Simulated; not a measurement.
# Pb2HgWO8, a composed functional: a self-consistent calculation at fixed positions

Program: an electronic-structure code (development build), plane waves with its own PAW datasets. The cell is a crystal's, with a point defect. It was generated, and needn't be a real material.

## Input

Lengths are in Å, energies in eV and positions fractional. Keys for the starting density, mixing and convergence are left out.

```yaml
crystal:
  lattice:
    - [0.037388, 5.52517, 0.019061]
    - [5.374221, 0.037388, -0.1159]
    - [2.834044, 2.760189, -6.227165]
  atoms:
    - { symbol: Pb, position: [0.481045, 0.492555, 0.015354] }
    - { symbol: Pb, position: [0.248353, 0.746896, 0.49447] }
    - { symbol: Hg, position: [0.005477, 0.011829, 0.004253] }
    - { symbol: W, position: [0.738405, 0.260149, 0.495447] }
    - { symbol: O, position: [0.177018, 0.34294, 0.867615] }
    - { symbol: O, position: [0.069729, 0.204528, 0.352163] }
    - { symbol: O, position: [0.956846, 0.801549, 0.861224] }
    - { symbol: O, position: [0.567976, 0.430993, 0.342055] }
    - { symbol: O, position: [0.568516, 0.902156, 0.644793] }
    - { symbol: O, position: [0.6826, 0.070685, 0.128374] }
    - { symbol: O, position: [0.799695, 0.451307, 0.636854] }
    - { symbol: O, position: [0.173017, 0.834753, 0.160017] }
kpoints:
  mp_grid: { grid: [4, 4, 3], shift: [0.0, 0.0, 0.0] }
magnetization:
  spin_polarized: false
scf:
  occupations: { method: tetrahedron }
  lower_state_search: "off"
hamiltonian:
  pseudopotentials: { kind: paw }
  xc: { exchange: { b88: 0.59, rpw86: 0.41 }, correlation: pbe }
basis:
  ecutwfc: 420
```

## Result

- Free energy: -52791.3072 eV per cell, -4399.2756 eV per atom (its zero depends on the PAW datasets)
- Valence electrons: 110
- k-points at the start of the run: 26
- Spin: not polarised

Electrons near each atom are the smooth valence density's integral over a sphere (radii in Å: Pb 1.40, Hg 1.40, W 1.40, O 0.95). The spheres may overlap, only waves up to 11 Å⁻¹ are summed, and the values aren't ionic charges.

| Atom | Electrons |
|---|---|
| Pb 1 | 11.73 |
| Pb 2 | 11.73 |
| Hg 3 | 20.50 |
| W 4 | 13.85 |
| O 5 | 5.75 |
| O 6 | 5.71 |
| O 7 | 5.54 |
| O 8 | 5.83 |
| O 9 | 5.69 |
| O 10 | 5.71 |
| O 11 | 5.68 |
| O 12 | 5.76 |

Long-wave Fourier components of the smooth valence density, as its integral over the cell times exp(-iG·r), in electrons:

| h k l | d, Å | Re | Im |
|---|---|---|---|
| 0 0 1 | 6.174 | 6.61 | -3.13 |
| 1 0 0 | 5.057 | 9.73 | 2.20 |
| 1 0 1 | 5.029 | 8.98 | -4.36 |
| 0 1 1 | 5.003 | 7.18 | -0.86 |
| 0 1 0 | 4.850 | 6.97 | -4.50 |
| 1 1 1 | 3.878 | 5.45 | -3.74 |
| 1 -1 0 | 3.824 | 5.56 | -0.47 |
| 0 1 2 | 3.336 | 12.7 | -10.2 |
| 1 1 2 | 3.322 | 33.1 | -0.27 |
| 1 0 -1 | 3.312 | 14.6 | -9.40 |
| 1 -1 -1 | 3.304 | 37.8 | 3.33 |
| 1 0 2 | 3.289 | 14.1 | 8.98 |
| 1 1 0 | 3.247 | 36.2 | -0.33 |
| 0 1 -1 | 3.202 | 15.9 | 5.64 |

This state isn't known to be the ground state.
